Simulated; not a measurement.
# Ho4InGe4, PBE: a self-consistent calculation at fixed positions

Program: an electronic-structure code (development build), plane waves with its own PAW datasets. The cell is a crystal's, with a point defect. It was generated, and needn't be a real material.

## Input

Lengths are in Å, energies in eV and positions fractional. Keys for the starting density, mixing and convergence are left out.

```yaml
crystal:
  lattice:
    - [7.495234, 0.144506, -0.236296]
    - [0.144506, 7.195988, 0.110884]
    - [-0.135473, 0.063572, 4.438895]
  atoms:
    - { symbol: Ho, position: [0.182725, 0.71221, 0.482406] }
    - { symbol: Ho, position: [0.315869, 0.157384, 0.503558] }
    - { symbol: Ho, position: [0.854395, 0.310466, 0.488558] }
    - { symbol: Ho, position: [0.735512, 0.820838, 0.481233] }
    - { symbol: In, position: [5.9e-05, 0.003946, 0.994314] }
    - { symbol: Ge, position: [0.40458, 0.853351, 0.058137] }
    - { symbol: Ge, position: [0.066527, 0.375055, 0.05595] }
    - { symbol: Ge, position: [0.574574, 0.108547, 0.950729] }
    - { symbol: Ge, position: [0.924786, 0.640751, 0.018063] }
kpoints:
  mp_grid: { grid: [3, 3, 4], shift: [0.5, 0.0, 0.5] }
magnetization:
  spin_polarized: false
scf:
  occupations: { method: fermi_dirac }
  lower_state_search: "off"
hamiltonian:
  pseudopotentials: { kind: paw }
  xc: pbe
basis:
  ecutwfc: 420
```

## Result

- Free energy: -68048.6261 eV per cell, -7560.9585 eV per atom (its zero depends on the PAW datasets)
- Energy extrapolated to zero smearing: -68047.2665 eV per cell
- Valence electrons: 153
- k-points at the start of the run: 18
- Spin: not polarised

Electrons near each atom are the smooth valence density's integral over a sphere (radii in Å: Ho 1.40, In 1.40, Ge 1.40). The spheres may overlap, only waves up to 11 Å⁻¹ are summed, and the values aren't ionic charges.

| Atom | Electrons |
|---|---|
| Ho 1 | 19.00 |
| Ho 2 | 18.97 |
| Ho 3 | 18.99 |
| Ho 4 | 18.95 |
| In 5 | 11.57 |
| Ge 6 | 13.05 |
| Ge 7 | 13.34 |
| Ge 8 | 13.02 |
| Ge 9 | 13.36 |

Long-wave Fourier components of the smooth valence density, as its integral over the cell times exp(-iG·r), in electrons:

| h k l | d, Å | Re | Im |
|---|---|---|---|
| 1 0 0 | 7.480 | 23.0 | -1.60 |
| 0 1 0 | 7.189 | 19.4 | 4.85 |
| 1 1 0 | 5.292 | -28.7 | -2.00 |
| 1 -1 0 | 5.081 | -29.3 | -3.21 |
| 0 0 1 | 4.431 | -12.1 | -10.3 |
| 1 0 -1 | 3.922 | 5.35 | 5.87 |
| 0 1 1 | 3.826 | 9.21 | 5.16 |
| 2 0 0 | 3.740 | -6.70 | 14.1 |
| 0 1 -1 | 3.720 | -3.14 | -3.28 |
| 1 0 1 | 3.711 | -1.33 | -4.93 |
| 0 2 0 | 3.595 | -34.1 | 0.97 |
| 1 -1 -1 | 3.453 | -13.4 | 0.14 |
| 1 1 -1 | 3.433 | 1.35 | -2.27 |
| 2 1 0 | 3.375 | 8.74 | -10.5 |

This state isn't known to be the ground state.
